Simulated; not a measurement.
# Co3S2Sn2, r2SCAN: a self-consistent calculation at fixed positions

Program: an electronic-structure code (development build), plane waves with its own PAW datasets. The cell is strained, with displaced atoms. It was generated, and needn't be a real material.

## Input

Lengths are in Å, energies in eV and positions fractional. Keys for the starting density, mixing and convergence are left out.

```yaml
crystal:
  lattice:
    - [2.671548, 4.635537, 0.007182]
    - [-2.711164, 4.658409, 0.022761]
    - [0.00048, -3.083858, 4.374675]
  atoms:
    - { symbol: Co, position: [0.996552, 0.003991, 0.494563] }
    - { symbol: Co, position: [0.493881, 0.991227, 0.489265] }
    - { symbol: Co, position: [0.993106, 0.482535, 0.499358] }
    - { symbol: S, position: [0.273525, 0.285803, 0.825212] }
    - { symbol: S, position: [0.706301, 0.732453, 0.141704] }
    - { symbol: Sn, position: [0.502344, 0.496722, 0.500249] }
    - { symbol: Sn, position: [0.005756, 0.000468, 0.009775] }
kpoints:
  mp_grid: { grid: [4, 4, 4], shift: [0.0, 0.0, 0.5] }
magnetization:
  spin_polarized: true
scf:
  occupations: { method: gaussian, width: 0.2238 }
hamiltonian:
  pseudopotentials: { kind: paw }
  xc: r2scan
basis:
  ecutwfc: 500
```

## Result

- Free energy: -29285.2822 eV per cell, -4183.6117 eV per atom (its zero depends on the PAW datasets)
- Energy extrapolated to zero smearing: -29285.2564 eV per cell
- Valence electrons: 91
- k-points at the start of the run: 32
- Spin: collinear
- Total spin moment of the cell: about -1.0 μB

Electrons near each atom are the smooth valence density's integral over a sphere (radii in Å: Co 1.39, S 1.32, Sn 1.40). The spheres may overlap, only waves up to 11 Å⁻¹ are summed, and the values aren't ionic charges. The spin moments are the program's own, from other spheres that don't overlap.

| Atom | Electrons | Spin moment, μB |
|---|---|---|
| Co 1 | 17.22 | -0.44 |
| Co 2 | 17.25 | -0.45 |
| Co 3 | 17.27 | -0.43 |
| S 4 | 5.83 | 0.01 |
| S 5 | 5.58 | 0.01 |
| Sn 6 | 12.31 | 0.02 |
| Sn 7 | 12.28 | 0.03 |

Long-wave Fourier components of the smooth valence density, as its integral over the cell times exp(-iG·r), in electrons:

| h k l | d, Å | Re | Im |
|---|---|---|---|
| 0 1 0 | 4.417 | 13.4 | -1.35 |
| 0 0 1 | 4.385 | -39.6 | -1.72 |
| 1 0 0 | 4.374 | 12.9 | 0.06 |
| 1 1 -1 | 4.373 | 12.9 | 3.44 |
| 1 1 0 | 3.807 | -1.04 | -3.89 |
| 0 1 -1 | 3.796 | -1.16 | 4.33 |
| 1 0 -1 | 3.795 | -1.28 | -0.39 |
| 0 1 1 | 2.700 | 5.91 | -0.39 |
| 1 2 -1 | 2.695 | 7.30 | -1.68 |
| 1 -1 0 | 2.691 | 6.91 | 1.57 |
| 1 0 1 | 2.681 | 5.58 | -0.28 |
| 1 1 -2 | 2.676 | 5.73 | -2.06 |
| 2 1 -1 | 2.675 | 6.66 | 1.40 |
| 1 2 0 | 2.305 | 12.0 | 0.41 |

This state isn't known to be the ground state.
